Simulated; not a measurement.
# EuB6, PBE: a self-consistent calculation at fixed positions

Program: an electronic-structure code (development build), plane waves with its own PAW datasets. The cell matches entry 1008905 of the Crystallography Open Database, at 1.010 times its volume per atom.

## Input

Lengths are in Å, energies in eV and positions fractional. Keys for the starting density, mixing and convergence are left out.

```yaml
crystal:
  lattice:
    - [4.20425347, 0.0, 0.0]
    - [0.0, 4.20425347, 0.0]
    - [0.0, 0.0, 4.20425347]
  atoms:
    - { symbol: Eu, position: [0.0, 0.0, 0.0] }
    - { symbol: B, position: [0.2043, 0.5, 0.5] }
    - { symbol: B, position: [0.5, 0.2043, 0.5] }
    - { symbol: B, position: [0.7957, 0.5, 0.5] }
    - { symbol: B, position: [0.5, 0.7957, 0.5] }
    - { symbol: B, position: [0.5, 0.5, 0.2043] }
    - { symbol: B, position: [0.5, 0.5, 0.7957] }
kpoints:
  mp_grid: { grid: [4, 4, 4], shift: [0.5, 0.5, 0.5] }
magnetization:
  spin_polarized: true
scf:
  occupations: { method: fermi_dirac }
hamiltonian:
  pseudopotentials: { kind: paw }
  xc: pbe
basis:
  ecutwfc: 420
```

## Result

- Free energy: -9705.3205 eV per cell, -1386.4744 eV per atom (its zero depends on the PAW datasets)
- Energy extrapolated to zero smearing: -9705.2852 eV per cell
- Valence electrons: 35
- k-points at the start of the run: 4
- Spin: collinear
- Total spin moment of the cell: about 6.9 μB

Electrons near each atom are the smooth valence density's integral over a sphere (radii in Å: Eu 1.40, B 1.15). The spheres may overlap, only waves up to 11 Å⁻¹ are summed, and the values aren't ionic charges. The spin moments are the program's own, from other spheres that don't overlap.

| Atom | Electrons | Spin moment, μB |
|---|---|---|
| Eu 1 | 14.74 | 6.71 |
| B 2 | 3.51 | 0.00 |
| B 3 | 3.51 | 0.00 |
| B 4 | 3.51 | 0.00 |
| B 5 | 3.51 | 0.00 |
| B 6 | 3.51 | 0.00 |
| B 7 | 3.51 | 0.00 |

Long-wave Fourier components of the smooth valence density, as its integral over the cell times exp(-iG·r), in electrons:

| h k l | d, Å | Re | Im |
|---|---|---|---|
| 0 0 1 | 4.204 | 5.19 | 0.00 |
| 0 1 0 | 4.204 | 5.19 | 0.00 |
| 1 0 0 | 4.204 | 5.19 | 0.00 |
| 0 1 1 | 2.973 | 10.8 | 0.00 |
| 0 1 -1 | 2.973 | 10.8 | 0.00 |
| 1 0 1 | 2.973 | 10.8 | 0.00 |
| 1 0 -1 | 2.973 | 10.8 | 0.00 |
| 1 1 0 | 2.973 | 10.8 | 0.00 |
| 1 -1 0 | 2.973 | 10.8 | 0.00 |
| 1 1 1 | 2.427 | 9.56 | 0.00 |
| 1 1 -1 | 2.427 | 9.56 | 0.00 |
| 1 -1 1 | 2.427 | 9.56 | 0.00 |
| 1 -1 -1 | 2.427 | 9.56 | 0.00 |
| 0 0 2 | 2.102 | 7.95 | 0.00 |

This state isn't known to be the ground state.
